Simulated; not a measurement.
# Cs2Co2H6, r2SCAN: a self-consistent calculation at fixed positions

Program: an electronic-structure code (development build), plane waves with its own PAW datasets. The cell is a known structure type with other elements put in, at an estimated volume. It was generated, and needn't be a real material.

## Input

Lengths are in Å, energies in eV and positions fractional. Keys for the starting density, mixing and convergence are left out.

```yaml
crystal:
  lattice:
    - [6.045642, 0.0, 0.0]
    - [-3.022821, 5.235681, 0.0]
    - [0.0, 0.0, 5.063149]
  atoms:
    - { symbol: Cs, position: [0.3333, 0.6667, 0.75] }
    - { symbol: Cs, position: [0.6666, 0.3333, 0.25] }
    - { symbol: Co, position: [0.0, 0.0, 0.0] }
    - { symbol: Co, position: [0.0, 0.0, 0.5] }
    - { symbol: H, position: [0.1545, 0.8455, 0.25] }
    - { symbol: H, position: [0.309, 0.1545, 0.75] }
    - { symbol: H, position: [0.1545, 0.309, 0.25] }
    - { symbol: H, position: [0.8455, 0.1545, 0.75] }
    - { symbol: H, position: [0.691, 0.8455, 0.25] }
    - { symbol: H, position: [0.8455, 0.691, 0.75] }
kpoints:
  mp_grid: { grid: [4, 4, 4], shift: [0.0, 0.0, 0.0] }
magnetization:
  spin_polarized: false
scf:
  occupations: { method: cold, width: 0.0221 }
  lower_state_search: "off"
hamiltonian:
  pseudopotentials: { kind: paw }
  xc: r2scan
basis:
  ecutwfc: 500
```

## Result

- Free energy: -21727.9194 eV per cell, -2172.7919 eV per atom (its zero depends on the PAW datasets)
- Energy extrapolated to zero smearing: -21727.9197 eV per cell
- Valence electrons: 58
- k-points at the start of the run: 21
- Spin: not polarised

Electrons near each atom are the smooth valence density's integral over a sphere (radii in Å: Cs 1.40, Co 1.39, H 0.66). The spheres may overlap, only waves up to 11 Å⁻¹ are summed, and the values aren't ionic charges.

| Atom | Electrons |
|---|---|
| Cs 1 | 6.74 |
| Cs 2 | 6.74 |
| Co 3 | 16.27 |
| Co 4 | 16.27 |
| H 5 | 0.58 |
| H 6 | 0.58 |
| H 7 | 0.58 |
| H 8 | 0.58 |
| H 9 | 0.58 |
| H 10 | 0.58 |

Long-wave Fourier components of the smooth valence density, as its integral over the cell times exp(-iG·r), in electrons:

| h k l | d, Å | Re | Im |
|---|---|---|---|
| 0 1 0 | 5.236 | 25.9 | 0.00 |
| 1 0 0 | 5.236 | 25.9 | 0.00 |
| 1 -1 0 | 5.236 | 25.9 | 0.00 |
| 0 1 1 | 3.640 | -6.08 | 0.00 |
| 0 1 -1 | 3.640 | 6.08 | 0.00 |
| 1 0 1 | 3.640 | 6.08 | 0.00 |
| 1 0 -1 | 3.640 | -6.08 | 0.00 |
| 1 -1 1 | 3.640 | -6.08 | 0.00 |
| 1 -1 -1 | 3.640 | 6.08 | 0.00 |
| 1 1 0 | 3.023 | 29.8 | 0.00 |
| 1 -2 0 | 3.023 | 29.8 | 0.00 |
| 2 -1 0 | 3.023 | 29.8 | 0.00 |
| 0 2 0 | 2.618 | 19.2 | 0.00 |
| 2 0 0 | 2.618 | 19.2 | 0.00 |

This state isn't known to be the ground state.
